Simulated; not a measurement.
# Cs3Se2O8H, a composed functional: a self-consistent calculation at fixed positions

Program: an electronic-structure code (development build), plane waves with its own PAW datasets. The cell matches entry 2100810 of the Crystallography Open Database, at 1.028 times its volume per atom.

## Input

Lengths are in Å, energies in eV and positions fractional. Keys for the starting density, mixing and convergence are left out.

```yaml
crystal:
  lattice:
    - [5.47331315, 3.20688263, 0.0]
    - [5.47331315, -3.20688263, 0.0]
    - [3.2300243, 0.0, -7.84245314]
  atoms:
    - { symbol: Cs, position: [0.0, 0.0, 0.0] }
    - { symbol: Cs, position: [0.19775, 0.19775, 0.39309] }
    - { symbol: Cs, position: [0.80225, 0.80225, 0.60691] }
    - { symbol: Se, position: [0.42695, 0.42695, 0.76459] }
    - { symbol: Se, position: [0.57305, 0.57305, 0.23541] }
    - { symbol: O, position: [0.6984, 0.27338, 0.30997] }
    - { symbol: O, position: [0.72662, 0.3016, 0.69003] }
    - { symbol: O, position: [0.3016, 0.72662, 0.69003] }
    - { symbol: O, position: [0.27338, 0.6984, 0.30997] }
    - { symbol: O, position: [0.39012, 0.39012, 0.97966] }
    - { symbol: O, position: [0.60988, 0.60988, 0.02034] }
    - { symbol: O, position: [0.28684, 0.28684, 0.73664] }
    - { symbol: O, position: [0.71316, 0.71316, 0.26336] }
    - { symbol: H, position: [0.5, 0.5, 0.0] }
kpoints:
  mp_grid: { grid: [4, 4, 3], shift: [0.5, 0.5, 0.5] }
magnetization:
  spin_polarized: false
scf:
  occupations: { method: fermi_dirac }
  lower_state_search: "off"
hamiltonian:
  pseudopotentials: { kind: paw }
  xc: { exchange: pbe, correlation: lyp }
basis:
  ecutwfc: 420
```

## Result

- Free energy: -32495.1400 eV per cell, -2321.0814 eV per atom (its zero depends on the PAW datasets)
- Energy extrapolated to zero smearing: -32495.1400 eV per cell
- Valence electrons: 108
- k-points at the start of the run: 16
- Spin: not polarised

Electrons near each atom are the smooth valence density's integral over a sphere (radii in Å: Cs 1.40, Se 1.40, O 0.95, H 0.66). The spheres may overlap, only waves up to 11 Å⁻¹ are summed, and the values aren't ionic charges.

| Atom | Electrons |
|---|---|
| Cs 1 | 6.68 |
| Cs 2 | 6.67 |
| Cs 3 | 6.67 |
| Se 4 | 18.07 |
| Se 5 | 18.07 |
| O 6 | 5.76 |
| O 7 | 5.76 |
| O 8 | 5.76 |
| O 9 | 5.76 |
| O 10 | 5.77 |
| O 11 | 5.77 |
| O 12 | 5.76 |
| O 13 | 5.76 |
| H 14 | 0.71 |

Long-wave Fourier components of the smooth valence density, as its integral over the cell times exp(-iG·r), in electrons:

| h k l | d, Å | Re | Im |
|---|---|---|---|
| 0 0 1 | 7.843 | 1.31 | 0.00 |
| 0 1 0 | 5.418 | -31.3 | 0.00 |
| 1 0 0 | 5.418 | -31.3 | 0.00 |
| 1 1 1 | 5.262 | -17.9 | 0.00 |
| 1 1 0 | 5.061 | 27.4 | 0.00 |
| 0 1 1 | 4.955 | 9.74 | 0.00 |
| 1 0 1 | 4.955 | 9.74 | 0.00 |
| 0 1 -1 | 4.085 | -21.9 | 0.00 |
| 1 0 -1 | 4.085 | -21.9 | 0.00 |
| 0 0 2 | 3.921 | -31.7 | 0.00 |
| 1 1 2 | 3.901 | -16.9 | 0.00 |
| 1 1 -1 | 3.664 | 30.6 | 0.00 |
| 0 1 2 | 3.537 | 32.0 | 0.00 |
| 1 0 2 | 3.537 | 32.0 | 0.00 |

This state isn't known to be the ground state.
